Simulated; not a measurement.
# Ru3LuB2, r2SCAN with spin-orbit coupling: a self-consistent calculation at fixed positions

Program: an electronic-structure code (development build), plane waves with its own PAW datasets. The cell is strained, with displaced atoms. It was generated, and needn't be a real material.

## Input

Lengths are in Å, energies in eV and positions fractional. Keys for the starting density, mixing and convergence are left out.

```yaml
crystal:
  lattice:
    - [2.862662, 4.779051, 0.064245]
    - [-2.532488, 4.588424, 0.002768]
    - [0.03409, 0.021454, 2.933704]
  atoms:
    - { symbol: Ru, position: [0.5057, 0.493702, 0.515] }
    - { symbol: Ru, position: [0.476661, 0.029656, 0.472909] }
    - { symbol: Ru, position: [0.006507, 0.501349, 0.486469] }
    - { symbol: Lu, position: [0.009707, 0.985922, 0.032004] }
    - { symbol: B, position: [0.346785, 0.3172, 0.01243] }
    - { symbol: B, position: [0.663082, 0.661099, 0.005023] }
kpoints:
  mp_grid: { grid: [4, 4, 6], shift: [0.5, 0.0, 0.0] }
magnetization:
  noncollinear: true
  spin_orbit: true
scf:
  occupations: { method: fermi_dirac, width: 0.0109 }
hamiltonian:
  pseudopotentials: { kind: paw_fr }
  xc: r2scan
basis:
  ecutwfc: 500
```

## Result

- Free energy: -32686.8069 eV per cell, -5447.8011 eV per atom (its zero depends on the PAW datasets)
- Energy extrapolated to zero smearing: -32686.8062 eV per cell
- Valence electrons: 79
- k-points at the start of the run: 48
- Spin: spinor wavefunctions, with every site's spin moment under 0.01 μB

Electrons near each atom are the smooth valence density's integral over a sphere (radii in Å: Ru 1.40, Lu 1.40, B 1.15). The spheres may overlap, only waves up to 11 Å⁻¹ are summed, and the values aren't ionic charges.

| Atom | Electrons |
|---|---|
| Ru 1 | 15.77 |
| Ru 2 | 15.95 |
| Ru 3 | 15.62 |
| Lu 4 | 23.01 |
| B 5 | 3.67 |
| B 6 | 3.20 |

Long-wave Fourier components of the smooth valence density, as its integral over the cell times exp(-iG·r), in electrons:

| h k l | d, Å | Re | Im |
|---|---|---|---|
| 1 0 0 | 4.814 | 5.79 | -3.20 |
| 1 1 0 | 4.675 | 5.99 | 1.71 |
| 0 1 0 | 4.530 | 5.73 | -1.06 |
| 0 0 1 | 2.933 | -8.88 | -5.10 |
| 2 1 0 | 2.783 | 9.69 | 1.54 |
| 1 -1 0 | 2.692 | 9.78 | -5.91 |
| 1 2 0 | 2.619 | 9.42 | 3.18 |
| 1 0 1 | 2.535 | 21.3 | -2.77 |
| 1 1 1 | 2.499 | 22.0 | -0.53 |
| 0 1 -1 | 2.476 | 21.9 | 7.27 |
| 1 0 -1 | 2.475 | 21.9 | 3.33 |
| 1 1 -1 | 2.470 | 21.3 | -0.14 |
| 0 1 1 | 2.448 | 21.7 | -1.44 |
| 2 0 0 | 2.407 | 36.3 | -0.69 |

This state isn't known to be the ground state.
